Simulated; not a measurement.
# CsTe, HSE06: a self-consistent calculation at fixed positions

Program: an electronic-structure code (development build), plane waves with its own PAW datasets. The cell is a known structure type with other elements put in, at an estimated volume. It was generated, and needn't be a real material.

## Input

Lengths are in Å, energies in eV and positions fractional. Keys for the starting density, mixing and convergence are left out.

```yaml
crystal:
  lattice:
    - [0.0, 3.548833, 3.548833]
    - [3.548833, 0.0, 3.548833]
    - [3.548833, 3.548833, 0.0]
  atoms:
    - { symbol: Cs, position: [0.0, 0.0, 0.0] }
    - { symbol: Te, position: [0.25, 0.25, 0.25] }
kpoints:
  mp_grid: { grid: [3, 3, 3], shift: [0, 0, 0] }
magnetization:
  spin_polarized: false
scf:
  occupations: { method: fermi_dirac }
hamiltonian:
  pseudopotentials: { kind: paw }
  xc: hse06
basis:
  ecutwfc: 420
```

## Result

The hybrid ran on the mesh above. Its free energy and density were then corrected to a 5×5×5 mesh, by adding the change that a PBE run showed between the two meshes.

- Free energy: -12658.8119 eV per cell, -6329.4060 eV per atom (its zero depends on the PAW datasets)
- Valence electrons: 25
- k-points at the start of the run: 4
- Spin: not polarised

Electrons near each atom are the smooth valence density's integral over a sphere (radii in Å: Cs 1.40, Te 1.40). The spheres may overlap, only waves up to 11 Å⁻¹ are summed, and the values aren't ionic charges.

| Atom | Electrons |
|---|---|
| Cs 1 | 6.80 |
| Te 2 | 14.20 |

Long-wave Fourier components of the smooth valence density, as the integral over the cell of the density times exp(-iG·r), in electrons:

| h k l | d, Å | Re | Im |
|---|---|---|---|
| 0 1 0 | 4.098 | 4.78 | -11.8 |
| 1 0 0 | 4.098 | 4.78 | -11.8 |
| 0 0 1 | 4.098 | 4.78 | -11.8 |
| 1 1 1 | 4.098 | 4.78 | 11.8 |
| 0 1 1 | 3.549 | -6.72 | 0.00 |
| 1 0 1 | 3.549 | -6.72 | 0.00 |
| 1 1 0 | 3.549 | -6.72 | 0.00 |
| 1 -1 0 | 2.509 | 9.74 | 0.00 |
| 0 1 -1 | 2.509 | 9.74 | 0.00 |
| 1 0 -1 | 2.509 | 9.74 | 0.00 |
| 1 1 2 | 2.509 | 9.74 | 0.00 |
| 1 2 1 | 2.509 | 9.74 | 0.00 |
| 2 1 1 | 2.509 | 9.74 | 0.00 |
| 0 2 1 | 2.140 | 0.96 | 6.51 |

This state isn't known to be the ground state.
